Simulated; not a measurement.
# Cd2Ni4O8, PBE +U: a self-consistent calculation at fixed positions

Program: an electronic-structure code (development build), plane waves with its own PAW datasets. The cell is a known structure type with other elements put in, at an estimated volume. It was generated, and needn't be a real material.

## Input

Lengths are in Å, energies in eV and positions fractional. Keys for the starting density, mixing and convergence are left out.

```yaml
crystal:
  lattice:
    - [0.0, 4.28968981, 4.28968981]
    - [4.28968981, 0.0, 4.28968981]
    - [4.28968981, 4.28968981, 0.0]
  atoms:
    - { symbol: Cd, position: [0.0, 0.0, 0.0] }
    - { symbol: Cd, position: [0.25, 0.25, 0.25] }
    - { symbol: Ni, position: [0.625, 0.625, 0.625] }
    - { symbol: Ni, position: [0.125, 0.625, 0.625] }
    - { symbol: Ni, position: [0.625, 0.625, 0.125] }
    - { symbol: Ni, position: [0.625, 0.125, 0.625] }
    - { symbol: O, position: [0.3912, 0.3912, 0.3912] }
    - { symbol: O, position: [0.4236, 0.8588, 0.8588] }
    - { symbol: O, position: [0.3912, 0.3912, 0.8264] }
    - { symbol: O, position: [0.8588, 0.4236, 0.8588] }
    - { symbol: O, position: [0.8264, 0.3912, 0.3912] }
    - { symbol: O, position: [0.8588, 0.8588, 0.8588] }
    - { symbol: O, position: [0.3912, 0.8264, 0.3912] }
    - { symbol: O, position: [0.8588, 0.8588, 0.4236] }
kpoints:
  mp_grid: { grid: [4, 4, 4], shift: [0.0, 0.0, 0.0] }
magnetization:
  spin_polarized: true
scf:
  occupations: { method: fermi_dirac }
hamiltonian:
  pseudopotentials: { kind: paw }
  xc: pbe
  hubbard: { projectors: atomic, sites: [{ species: Ni, l: d, u_eff: 3.63 }] }
basis:
  ecutwfc: 420
```

## Result

- Free energy: -44393.2976 eV per cell, -3170.9498 eV per atom (its zero depends on the PAW datasets)
- Energy extrapolated to zero smearing: -44393.1795 eV per cell
- Valence electrons: 160
- k-points at the start of the run: 8
- Spin: collinear
- Total spin moment of the cell: about 4.0 μB

Electrons near each atom are the smooth valence density's integral over a sphere (radii in Å: Cd 1.40, Ni 1.38, O 0.95). The spheres may overlap, only waves up to 11 Å⁻¹ are summed, and the values aren't ionic charges. The spin moments are the program's own, from other spheres that don't overlap.

| Atom | Electrons | Spin moment, μB |
|---|---|---|
| Cd 1 | 19.08 | -0.01 |
| Cd 2 | 19.08 | -0.01 |
| Ni 3 | 17.96 | 1.10 |
| Ni 4 | 17.96 | 1.10 |
| Ni 5 | 17.96 | 1.10 |
| Ni 6 | 17.96 | 1.10 |
| O 7 | 5.63 | -0.07 |
| O 8 | 5.63 | -0.07 |
| O 9 | 5.63 | -0.07 |
| O 10 | 5.63 | -0.07 |
| O 11 | 5.63 | -0.07 |
| O 12 | 5.63 | -0.07 |
| O 13 | 5.63 | -0.07 |
| O 14 | 5.63 | -0.07 |

Long-wave Fourier components of the smooth valence density, as its integral over the cell times exp(-iG·r), in electrons:

| h k l | d, Å | Re | Im |
|---|---|---|---|
| 0 0 1 | 4.953 | -10.2 | 10.2 |
| 0 1 0 | 4.953 | -10.2 | 10.2 |
| 1 0 0 | 4.953 | -10.2 | 10.2 |
| 1 1 1 | 4.953 | -10.2 | -10.2 |
| 1 1 2 | 3.033 | 28.5 | 0.00 |
| 1 2 1 | 3.033 | 28.5 | 0.00 |
| 1 -1 0 | 3.033 | 28.5 | 0.00 |
| 2 1 1 | 3.033 | 28.5 | 0.00 |
| 0 1 -1 | 3.033 | 28.5 | 0.00 |
| 1 0 -1 | 3.033 | 28.5 | 0.00 |
| 1 2 0 | 2.587 | 28.5 | 28.5 |
| 1 2 2 | 2.587 | 28.5 | -28.5 |
| 1 -1 1 | 2.587 | 28.5 | -28.5 |
| 1 -1 -1 | 2.587 | 28.5 | 28.5 |

This state isn't known to be the ground state.
